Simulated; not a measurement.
# Ta, PBE: a self-consistent calculation at fixed positions

Program: an electronic-structure code (development build), plane waves with its own PAW datasets. The cell is a known structure type with other elements put in, then strained and with its atoms displaced. It was generated, and needn't be a real material.

## Input

Lengths are in Å, energies in eV and positions fractional. Keys for the starting density, mixing and convergence are left out.

```yaml
crystal:
  lattice:
    - [0.068666, 2.025388, 2.005125]
    - [1.975318, 0.023833, 2.049959]
    - [1.972344, 2.067247, 0.026807]
  atoms:
    - { symbol: Ta, position: [0.907659, 0.996911, 0.988112] }
kpoints:
  mp_grid: { grid: [8, 8, 8], shift: [0.0, 0.0, 0.0] }
magnetization:
  spin_polarized: false
scf:
  occupations: { method: methfessel_paxton, width: 0.087 }
  lower_state_search: "off"
hamiltonian:
  pseudopotentials: { kind: paw }
  xc: pbe
basis:
  ecutwfc: 420
```

## Result

- Free energy: -9931.6459 eV per cell, -9931.6459 eV per atom (its zero depends on the PAW datasets)
- Energy extrapolated to zero smearing: -9931.6457 eV per cell
- Valence electrons: 13
- k-points at the start of the run: 260
- Spin: not polarised

Electrons near each atom are the smooth valence density's integral over a sphere (radii in Å: Ta 1.40). The spheres may overlap, only waves up to 11 Å⁻¹ are summed, and the values aren't ionic charges.

| Atom | Electrons |
|---|---|
| Ta 1 | 11.72 |

Long-wave Fourier components of the smooth valence density, as its integral over the cell times exp(-iG·r), in electrons:

| h k l | d, Å | Re | Im |
|---|---|---|---|
| 1 1 1 | 2.350 | 3.65 | 2.92 |
| 0 1 0 | 2.312 | 4.53 | 0.09 |
| 0 0 1 | 2.307 | 4.50 | 0.34 |
| 1 0 0 | 2.243 | 3.57 | 2.34 |
| 1 0 1 | 2.034 | 2.79 | 2.14 |
| 1 1 0 | 2.013 | 2.85 | 1.95 |
| 0 1 1 | 1.938 | 3.18 | 0.30 |
| 0 1 -1 | 1.438 | 1.35 | -0.07 |
| 1 1 2 | 1.427 | 0.98 | 0.91 |
| 2 1 1 | 1.424 | 0.40 | 1.23 |
| 1 2 1 | 1.422 | 1.02 | 0.85 |
| 1 -1 0 | 1.380 | 0.98 | 0.61 |
| 1 0 -1 | 1.371 | 0.98 | 0.55 |
| 2 1 2 | 1.232 | 0.12 | 0.51 |

This state isn't known to be the ground state.
